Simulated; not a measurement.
# K4H3Rh, LDA with spin-orbit coupling: a self-consistent calculation at fixed positions

Program: an electronic-structure code (development build), plane waves with its own PAW datasets. The cell is a crystal's, with a point defect. It was generated, and needn't be a real material.

## Input

Lengths are in Å, energies in eV and positions fractional. Keys for the starting density, mixing and convergence are left out.

```yaml
crystal:
  lattice:
    - [0.00362, -0.003861, 5.354482]
    - [4.085033, -4.104148, 2.683005]
    - [4.102398, 4.125133, -2.677426]
  atoms:
    - { symbol: K, position: [0.208262, 0.237273, 0.613923] }
    - { symbol: K, position: [0.422237, 0.39608, 0.184483] }
    - { symbol: K, position: [0.762189, 0.814226, 0.397676] }
    - { symbol: K, position: [0.568522, 0.627683, 0.820167] }
    - { symbol: H, position: [0.279417, 0.795255, 0.341049] }
    - { symbol: H, position: [0.027988, 0.634919, 0.7619] }
    - { symbol: H, position: [0.953043, 0.310745, 0.22622] }
    - { symbol: Rh, position: [0.055442, 0.996444, 0.995989], spin: 1, spin_axis: [0.64057, 0.64412, -0.41807] }
kpoints:
  mp_grid: { grid: [4, 3, 3], shift: [0.5, 0.5, 0.5] }
magnetization:
  noncollinear: true
  spin_orbit: true
scf:
  occupations: { method: cold, width: 0.0911 }
hamiltonian:
  pseudopotentials: { kind: paw_fr }
  xc: lda
basis:
  ecutwfc: 420
```

## Result

- Free energy: -12310.0842 eV per cell, -1538.7605 eV per atom (its zero depends on the PAW datasets)
- Energy extrapolated to zero smearing: -12310.0876 eV per cell
- Valence electrons: 56
- k-points at the start of the run: 36
- Spin: spinor wavefunctions
- Total spin moment of the cell: about (0.0, 0.0, 0.0) μB

Electrons near each atom are the smooth valence density's integral over a sphere (radii in Å: K 1.40, H 0.66, Rh 1.40). The spheres may overlap, only waves up to 11 Å⁻¹ are summed, and the values aren't ionic charges. The spin moments are the program's own, under a smooth weight round each atom that overlaps its neighbours', so an atom can show some of a neighbour's spin and they needn't add up to the total.

| Atom | Electrons | Spin moment (x, y, z), μB |
|---|---|---|
| K 1 | 7.88 | 0.00, 0.00, 0.00 |
| K 2 | 7.87 | 0.00, 0.00, 0.00 |
| K 3 | 7.88 | 0.00, 0.00, 0.00 |
| K 4 | 7.86 | 0.00, 0.00, 0.00 |
| H 5 | 0.57 | 0.00, 0.00, 0.00 |
| H 6 | 0.58 | 0.00, 0.00, 0.00 |
| H 7 | 0.57 | 0.00, 0.00, 0.00 |
| Rh 8 | 15.85 | 0.03, 0.00, -0.01 |

Long-wave Fourier components of the smooth valence density, as its integral over the cell times exp(-iG·r), in electrons:

| h k l | d, Å | Re | Im |
|---|---|---|---|
| 0 0 1 | 5.818 | 9.44 | -0.06 |
| 0 1 0 | 5.788 | 6.91 | 1.39 |
| 1 1 -1 | 4.490 | 11.5 | -3.42 |
| 1 0 0 | 4.484 | 5.01 | -5.67 |
| 1 1 0 | 4.484 | 6.22 | -4.41 |
| 1 0 -1 | 4.478 | 4.12 | -5.99 |
| 0 1 -1 | 4.113 | 7.42 | 0.81 |
| 0 1 1 | 4.094 | 6.04 | -0.51 |
| 1 1 -2 | 3.035 | 2.51 | -4.22 |
| 1 0 1 | 3.033 | 7.14 | -2.58 |
| 1 1 1 | 3.029 | 28.1 | -5.58 |
| 1 2 -1 | 3.029 | 27.9 | -6.84 |
| 1 0 -2 | 3.028 | 27.1 | -1.59 |
| 1 -1 0 | 3.023 | 27.6 | -0.24 |

This state isn't known to be the ground state.
